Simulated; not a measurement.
# Sn2Ru2Yb, a composed functional: a self-consistent calculation at fixed positions

Program: an electronic-structure code (development build), plane waves with its own PAW datasets. The cell is a known structure type with other elements put in, at an estimated volume. It was generated, and needn't be a real material.

## Input

Lengths are in Å, energies in eV and positions fractional. Keys for the starting density, mixing and convergence are left out.

```yaml
crystal:
  lattice:
    - [0.0, 4.46582, 0.0]
    - [4.46582, 0.0, 0.0]
    - [2.23291, 2.23291, -5.186747]
  atoms:
    - { symbol: Sn, position: [0.375, 0.375, 0.25] }
    - { symbol: Sn, position: [0.625, 0.625, 0.75] }
    - { symbol: Ru, position: [0.75, 0.25, 0.5] }
    - { symbol: Ru, position: [0.25, 0.75, 0.5] }
    - { symbol: Yb, position: [0.0, 0.0, 0.0] }
kpoints:
  mp_grid: { grid: [5, 5, 4], shift: [0.0, 0.0, 0.5] }
magnetization:
  spin_polarized: false
scf:
  occupations: { method: fermi_dirac, width: 0.1131 }
  lower_state_search: "off"
hamiltonian:
  pseudopotentials: { kind: paw }
  xc: { exchange: { pbe: 0.55, b88: 0.45 }, correlation: lda }
basis:
  ecutwfc: 420
```

## Result

- Free energy: -37942.7764 eV per cell, -7588.5553 eV per atom (its zero depends on the PAW datasets)
- Energy extrapolated to zero smearing: -37942.6610 eV per cell
- Valence electrons: 84
- k-points at the start of the run: 30
- Spin: not polarised

Electrons near each atom are the smooth valence density's integral over a sphere (radii in Å: Sn 1.40, Ru 1.40, Yb 1.40). The spheres may overlap, only waves up to 11 Å⁻¹ are summed, and the values aren't ionic charges.

| Atom | Electrons |
|---|---|
| Sn 1 | 12.74 |
| Sn 2 | 12.74 |
| Ru 3 | 15.26 |
| Ru 4 | 15.26 |
| Yb 5 | 21.98 |

Long-wave Fourier components of the smooth valence density, as its integral over the cell times exp(-iG·r), in electrons:

| h k l | d, Å | Re | Im |
|---|---|---|---|
| 0 0 1 | 5.187 | -6.37 | 0.00 |
| 0 1 0 | 4.102 | 4.65 | 0.00 |
| 0 1 1 | 4.102 | 4.65 | 0.00 |
| 1 0 0 | 4.102 | 4.65 | 0.00 |
| 1 0 1 | 4.102 | 4.65 | 0.00 |
| 1 1 1 | 3.158 | 13.7 | 0.00 |
| 1 -1 0 | 3.158 | 13.7 | 0.00 |
| 0 1 2 | 2.734 | 26.1 | 0.00 |
| 0 1 -1 | 2.734 | 26.1 | 0.00 |
| 1 0 2 | 2.734 | 26.1 | 0.00 |
| 1 0 -1 | 2.734 | 26.1 | 0.00 |
| 1 1 0 | 2.697 | 32.9 | 0.00 |
| 1 1 2 | 2.697 | 32.9 | 0.00 |
| 1 -1 1 | 2.697 | 32.9 | 0.00 |

This state isn't known to be the ground state.
